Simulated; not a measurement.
# Sn3, r2SCAN: a self-consistent calculation at fixed positions

Program: an electronic-structure code (development build), plane waves with its own PAW datasets. The cell is a known structure type with other elements put in, at an estimated volume. It was generated, and needn't be a real material.

## Input

Lengths are in Å, energies in eV and positions fractional. Keys for the starting density, mixing and convergence are left out.

```yaml
crystal:
  lattice:
    - [2.066295, 3.578916, 0.0]
    - [-2.066286, 3.578916, 0.0]
    - [0.0, 0.0, 5.496801]
  atoms:
    - { symbol: Sn, position: [0.269, 0.731, 0.16667] }
    - { symbol: Sn, position: [0.0, 0.269, 0.83334] }
    - { symbol: Sn, position: [0.731, 0.0, 0.5] }
kpoints:
  mp_grid: { grid: [5, 5, 4], shift: [0.0, 0.0, 0.0] }
magnetization:
  spin_polarized: false
scf:
  occupations: { method: fermi_dirac }
  lower_state_search: "off"
hamiltonian:
  pseudopotentials: { kind: paw }
  xc: r2scan
basis:
  ecutwfc: 500
```

## Result

- Free energy: -18114.6726 eV per cell, -6038.2242 eV per atom (its zero depends on the PAW datasets)
- Energy extrapolated to zero smearing: -18114.6571 eV per cell
- Valence electrons: 42
- k-points at the start of the run: 17
- Spin: not polarised

Electrons near each atom are the smooth valence density's integral over a sphere (radii in Å: Sn 1.40). The spheres may overlap, only waves up to 11 Å⁻¹ are summed, and the values aren't ionic charges.

| Atom | Electrons |
|---|---|
| Sn 1 | 12.32 |
| Sn 2 | 12.32 |
| Sn 3 | 12.32 |

Long-wave Fourier components of the smooth valence density, as its integral over the cell times exp(-iG·r), in electrons:

| h k l | d, Å | Re | Im |
|---|---|---|---|
| 1 0 0 | 3.579 | 7.09 | 0.00 |
| 1 1 0 | 3.579 | 7.09 | 0.00 |
| 0 1 0 | 3.579 | 7.09 | 0.00 |
| 1 0 1 | 2.999 | -2.45 | -4.24 |
| 1 0 -1 | 2.999 | 11.5 | -20.0 |
| 1 1 1 | 2.999 | 11.5 | -20.0 |
| 1 1 -1 | 2.999 | -2.45 | -4.24 |
| 0 1 1 | 2.999 | 4.90 | 0.00 |
| 0 1 -1 | 2.999 | -23.1 | 0.00 |
| 1 0 2 | 2.180 | -8.23 | 14.3 |
| 1 0 -2 | 2.180 | 1.68 | 2.91 |
| 1 1 2 | 2.180 | 1.68 | 2.91 |
| 1 1 -2 | 2.180 | -8.23 | 14.3 |
| 0 1 2 | 2.180 | 16.5 | 0.00 |

This state isn't known to be the ground state.
